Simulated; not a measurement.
# O6Ti2Hg2, PBE: a self-consistent calculation at fixed positions

Program: an electronic-structure code (development build), plane waves with its own PAW datasets. The cell is strained, with displaced atoms. It was generated, and needn't be a real material.

## Input

Lengths are in Å, energies in eV and positions fractional. Keys for the starting density, mixing and convergence are left out.

```yaml
crystal:
  lattice:
    - [2.68826, 4.75582, -0.045261]
    - [-2.698558, 4.761766, -0.030177]
    - [-2.707843, 1.55251, 4.550768]
  atoms:
    - { symbol: O, position: [0.671406, 0.08251, 0.730947] }
    - { symbol: O, position: [0.253205, 0.904564, 0.74719] }
    - { symbol: O, position: [0.84477, 0.493932, 0.763367] }
    - { symbol: O, position: [0.750508, 0.076555, 0.276893] }
    - { symbol: O, position: [0.338833, 0.903023, 0.272349] }
    - { symbol: O, position: [0.162315, 0.490739, 0.259194] }
    - { symbol: Ti, position: [0.979259, 0.019696, 0.004829] }
    - { symbol: Ti, position: [0.497648, 0.003678, 0.479968] }
    - { symbol: Hg, position: [0.232427, 0.518652, 0.743248] }
    - { symbol: Hg, position: [0.742127, 0.498644, 0.255568] }
kpoints:
  mp_grid: { grid: [4, 5, 4], shift: [0.0, 0.0, 0.0] }
magnetization:
  spin_polarized: false
scf:
  occupations: { method: gaussian, width: 0.0104 }
  lower_state_search: "off"
hamiltonian:
  pseudopotentials: { kind: paw }
  xc: pbe
total_charge: 2
basis:
  ecutwfc: 420
```

## Result

- Free energy: -36055.6254 eV per cell, -3605.5625 eV per atom (its zero depends on the PAW datasets)
- Energy extrapolated to zero smearing: -36055.6252 eV per cell
- Valence electrons: 98
- k-points at the start of the run: 42
- Spin: not polarised

Electrons near each atom are the smooth valence density's integral over a sphere (radii in Å: O 0.95, Ti 1.40, Hg 1.40). The spheres may overlap, only waves up to 11 Å⁻¹ are summed, and the values aren't ionic charges.

| Atom | Electrons |
|---|---|
| O 1 | 5.51 |
| O 2 | 5.48 |
| O 3 | 5.58 |
| O 4 | 5.63 |
| O 5 | 5.60 |
| O 6 | 5.53 |
| Ti 7 | 11.20 |
| Ti 8 | 11.87 |
| Hg 9 | 18.30 |
| Hg 10 | 18.29 |

Long-wave Fourier components of the smooth valence density, as its integral over the cell times exp(-iG·r), in electrons:

| h k l | d, Å | Re | Im |
|---|---|---|---|
| 0 0 1 | 4.555 | -3.41 | -1.37 |
| 1 1 0 | 4.516 | 0.92 | 0.27 |
| 0 1 1 | 4.434 | -2.90 | -2.03 |
| 1 0 0 | 4.413 | 1.18 | 1.17 |
| 1 0 -1 | 3.886 | -4.90 | -2.28 |
| 1 1 1 | 3.876 | -6.26 | -0.70 |
| 0 1 0 | 3.873 | -5.57 | 0.76 |
| 1 1 -1 | 2.796 | 30.3 | -1.57 |
| 0 1 2 | 2.758 | 30.2 | -1.16 |
| 1 0 1 | 2.744 | 30.7 | 3.75 |
| 1 2 1 | 2.736 | 25.1 | -1.24 |
| 2 1 0 | 2.731 | 24.8 | 3.26 |
| 1 -1 -1 | 2.693 | 26.3 | 3.82 |
| 1 0 -2 | 2.374 | 0.50 | 2.20 |

This state isn't known to be the ground state.
